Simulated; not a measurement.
# W2P2O10, PBEsol: a self-consistent calculation at fixed positions

Program: an electronic-structure code (development build), plane waves with its own PAW datasets. The cell is a known structure type with other elements put in, at an estimated volume. It was generated, and needn't be a real material.

## Input

Lengths are in Å, energies in eV and positions fractional. Keys for the starting density, mixing and convergence are left out.

```yaml
crystal:
  lattice:
    - [3.734121, 3.637523, 0.0]
    - [3.734121, -3.637523, 0.0]
    - [3.48993, 0.0, -6.469167]
  atoms:
    - { symbol: W, position: [0.7413, 0.2587, 0.5] }
    - { symbol: W, position: [0.2587, 0.7413, 0.0] }
    - { symbol: P, position: [0.84884, 0.61936, 0.7769] }
    - { symbol: P, position: [0.61936, 0.84884, 0.2769] }
    - { symbol: O, position: [0.06938, 0.41242, 0.2719] }
    - { symbol: O, position: [0.41242, 0.06938, 0.7719] }
    - { symbol: O, position: [0.91114, 0.87586, 0.5856] }
    - { symbol: O, position: [0.87586, 0.91114, 0.0856] }
    - { symbol: O, position: [0.09466, 0.54734, 0.8585] }
    - { symbol: O, position: [0.54734, 0.09466, 0.3585] }
    - { symbol: O, position: [0.7976, 0.3784, 0.72023] }
    - { symbol: O, position: [0.3784, 0.7976, 0.22023] }
    - { symbol: O, position: [0.5537, 0.5449, 0.9492] }
    - { symbol: O, position: [0.5449, 0.5537, 0.4492] }
kpoints:
  mp_grid: { grid: [4, 4, 3], shift: [0.5, 0.5, 0.5] }
magnetization:
  spin_polarized: false
scf:
  occupations: { method: fermi_dirac }
  lower_state_search: "off"
hamiltonian:
  pseudopotentials: { kind: paw }
  xc: pbesol
basis:
  ecutwfc: 420
```

## Result

- Free energy: -27602.8660 eV per cell, -1971.6333 eV per atom (its zero depends on the PAW datasets)
- Energy extrapolated to zero smearing: -27602.7291 eV per cell
- Valence electrons: 98
- k-points at the start of the run: 16
- Spin: not polarised

Electrons near each atom are the smooth valence density's integral over a sphere (radii in Å: W 1.40, P 1.39, O 0.95). The spheres may overlap, only waves up to 11 Å⁻¹ are summed, and the values aren't ionic charges.

| Atom | Electrons |
|---|---|
| W 1 | 13.02 |
| W 2 | 13.02 |
| P 3 | 9.60 |
| P 4 | 9.60 |
| O 5 | 5.67 |
| O 6 | 5.67 |
| O 7 | 5.88 |
| O 8 | 5.88 |
| O 9 | 5.83 |
| O 10 | 5.83 |
| O 11 | 5.96 |
| O 12 | 5.96 |
| O 13 | 5.96 |
| O 14 | 5.96 |

Long-wave Fourier components of the smooth valence density, as the integral over the cell of the density times exp(-iG·r), in electrons:

| h k l | d, Å | Re | Im |
|---|---|---|---|
| 0 1 0 | 4.877 | -6.11 | 9.28 |
| 1 0 0 | 4.877 | -6.11 | 9.28 |
| 0 1 1 | 4.789 | 0.84 | 16.2 |
| 1 0 1 | 4.789 | -0.84 | -16.2 |
| 1 -1 0 | 3.638 | -20.6 | 0.00 |
| 0 1 -1 | 3.366 | -7.17 | 24.9 |
| 1 0 -1 | 3.366 | 7.17 | -24.9 |
| 1 1 0 | 3.286 | 10.8 | 0.62 |
| 0 1 2 | 3.280 | 2.96 | -5.78 |
| 1 0 2 | 3.280 | 2.96 | -5.78 |
| 0 0 2 | 3.235 | 4.32 | 6.65 |
| 1 1 2 | 3.181 | 33.0 | -0.26 |
| 1 -1 1 | 3.171 | 14.4 | 3.93 |
| 1 -1 -1 | 3.171 | -14.4 | 3.93 |

This state isn't known to be the ground state.
